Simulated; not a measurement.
# O6H6As2, PBE: a self-consistent calculation at fixed positions

Program: an electronic-structure code (development build), plane waves with its own PAW datasets. The cell is a known structure type with other elements put in, then strained and with its atoms displaced. It was generated, and needn't be a real material.

## Input

Lengths are in Å, energies in eV and positions fractional. Keys for the starting density, mixing and convergence are left out.

```yaml
crystal:
  lattice:
    - [5.93792, -0.073785, 0.035444]
    - [-3.03286, 5.273454, -0.150011]
    - [0.020063, -0.086466, 3.327978]
  atoms:
    - { symbol: O, position: [0.384224, 0.305967, 0.25645] }
    - { symbol: O, position: [0.092143, 0.395137, 0.747022] }
    - { symbol: O, position: [0.686745, 0.08967, 0.244599] }
    - { symbol: O, position: [0.601199, 0.692248, 0.751148] }
    - { symbol: O, position: [0.912281, 0.601445, 0.245594] }
    - { symbol: O, position: [0.313369, 0.914481, 0.758046] }
    - { symbol: H, position: [0.255538, 0.140818, 0.249466] }
    - { symbol: H, position: [0.119603, 0.257266, 0.739219] }
    - { symbol: H, position: [0.858297, 0.117247, 0.262165] }
    - { symbol: H, position: [0.736366, 0.855521, 0.757651] }
    - { symbol: H, position: [0.887919, 0.741707, 0.24821] }
    - { symbol: H, position: [0.144043, 0.88656, 0.736348] }
    - { symbol: As, position: [0.337029, 0.658856, 0.246998] }
    - { symbol: As, position: [0.650652, 0.31795, 0.739204] }
kpoints:
  mp_grid: { grid: [4, 4, 5], shift: [0.5, 0.0, 0.5] }
magnetization:
  spin_polarized: false
scf:
  occupations: { method: fermi_dirac }
  lower_state_search: "off"
hamiltonian:
  pseudopotentials: { kind: paw }
  xc: pbe
basis:
  ecutwfc: 420
```

## Result

- Free energy: -13206.2890 eV per cell, -943.3064 eV per atom (its zero depends on the PAW datasets)
- Energy extrapolated to zero smearing: -13206.2890 eV per cell
- Valence electrons: 72
- k-points at the start of the run: 40
- Spin: not polarised

Electrons near each atom are the smooth valence density's integral over a sphere (radii in Å: O 0.95, H 0.66, As 1.40). The spheres may overlap, only waves up to 11 Å⁻¹ are summed, and the values aren't ionic charges.

| Atom | Electrons |
|---|---|
| O 1 | 5.90 |
| O 2 | 5.86 |
| O 3 | 5.85 |
| O 4 | 5.89 |
| O 5 | 5.84 |
| O 6 | 5.86 |
| H 7 | 1.26 |
| H 8 | 1.17 |
| H 9 | 1.13 |
| H 10 | 1.25 |
| H 11 | 1.16 |
| H 12 | 1.16 |
| As 13 | 13.66 |
| As 14 | 13.63 |

Long-wave Fourier components of the smooth valence density, as the integral over the cell of the density times exp(-iG·r), in electrons:

| h k l | d, Å | Re | Im |
|---|---|---|---|
| 0 1 0 | 5.230 | -13.5 | -1.09 |
| 1 -1 0 | 5.217 | -13.2 | 0.72 |
| 1 0 0 | 5.110 | -15.5 | -1.09 |
| 0 0 1 | 3.325 | -0.32 | -0.02 |
| 1 -2 0 | 3.039 | 8.97 | -2.14 |
| 1 1 0 | 2.975 | 8.26 | 1.94 |
| 2 -1 0 | 2.968 | 9.81 | -0.84 |
| 0 1 -1 | 2.873 | -8.38 | -0.15 |
| 1 -1 1 | 2.849 | 8.72 | 0.12 |
| 1 0 -1 | 2.807 | 8.40 | 0.53 |
| 1 0 1 | 2.767 | -7.91 | -1.38 |
| 1 -1 -1 | 2.760 | -8.93 | 0.97 |
| 0 1 1 | 2.743 | 9.06 | 2.34 |
| 0 2 0 | 2.615 | -11.1 | -1.52 |

This state isn't known to be the ground state.
